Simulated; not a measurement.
# O6Sr2CuH, PBE: a self-consistent calculation at fixed positions

Program: an electronic-structure code (development build), plane waves with its own PAW datasets. The cell is a known structure type with other elements put in, then strained and with its atoms displaced. It was generated, and needn't be a real material.

## Input

Lengths are in Å, energies in eV and positions fractional. Keys for the starting density, mixing and convergence are left out.

```yaml
crystal:
  lattice:
    - [0.018816, 5.255842, -0.001642]
    - [5.343664, 0.018816, -0.01928]
    - [2.696185, 2.638602, -4.14913]
  atoms:
    - { symbol: O, position: [0.232617, 0.243472, 0.538638] }
    - { symbol: O, position: [0.757832, 0.774865, 0.44386] }
    - { symbol: Sr, position: [0.787197, 0.275363, 0.481958] }
    - { symbol: Sr, position: [0.209523, 0.772682, 0.492173] }
    - { symbol: O, position: [0.316469, 0.181617, 0.000179] }
    - { symbol: O, position: [0.207538, 0.710062, 0.026157] }
    - { symbol: O, position: [0.713161, 0.807046, 0.995316] }
    - { symbol: O, position: [0.799376, 0.32306, 0.991565] }
    - { symbol: Cu, position: [0.478, 0.547481, 0.964324] }
    - { symbol: H, position: [0.99102, 0.993763, 0.010025] }
kpoints:
  mp_grid: { grid: [4, 4, 4], shift: [0.0, 0.0, 0.0] }
magnetization:
  spin_polarized: false
scf:
  occupations: { method: fermi_dirac }
  lower_state_search: "off"
hamiltonian:
  pseudopotentials: { kind: paw }
  xc: pbe
basis:
  ecutwfc: 420
```

## Result

- Free energy: -17125.9946 eV per cell, -1712.5995 eV per atom (its zero depends on the PAW datasets)
- Energy extrapolated to zero smearing: -17125.8000 eV per cell
- Valence electrons: 76
- k-points at the start of the run: 36
- Spin: not polarised

Electrons near each atom are the smooth valence density's integral over a sphere (radii in Å: O 0.95, Sr 1.40, Cu 1.40, H 0.66). The spheres may overlap, only waves up to 11 Å⁻¹ are summed, and the values aren't ionic charges.

| Atom | Electrons |
|---|---|
| O 1 | 5.40 |
| O 2 | 5.46 |
| Sr 3 | 8.14 |
| Sr 4 | 8.13 |
| O 5 | 5.44 |
| O 6 | 5.65 |
| O 7 | 5.41 |
| O 8 | 5.41 |
| Cu 9 | 19.59 |
| H 10 | 0.34 |

Long-wave Fourier components of the smooth valence density, as its integral over the cell times exp(-iG·r), in electrons:

| h k l | d, Å | Re | Im |
|---|---|---|---|
| 0 1 1 | 4.504 | -12.5 | 1.80 |
| 0 1 0 | 4.475 | -13.7 | 5.31 |
| 1 0 1 | 4.438 | -16.8 | -5.74 |
| 1 0 0 | 4.436 | -11.8 | -1.91 |
| 0 0 1 | 4.139 | 14.2 | 1.52 |
| 1 1 1 | 3.760 | 13.0 | 0.86 |
| 1 -1 0 | 3.734 | 10.9 | 3.85 |
| 1 1 2 | 2.791 | 13.4 | 1.93 |
| 1 -1 -1 | 2.779 | 11.9 | 1.28 |
| 1 1 0 | 2.776 | 12.2 | -3.41 |
| 1 -1 1 | 2.766 | 9.29 | 8.39 |
| 0 2 1 | 2.672 | 16.6 | -5.98 |
| 2 0 1 | 2.628 | 13.7 | 9.91 |
| 0 1 2 | 2.459 | -14.1 | -1.68 |

This state isn't known to be the ground state.
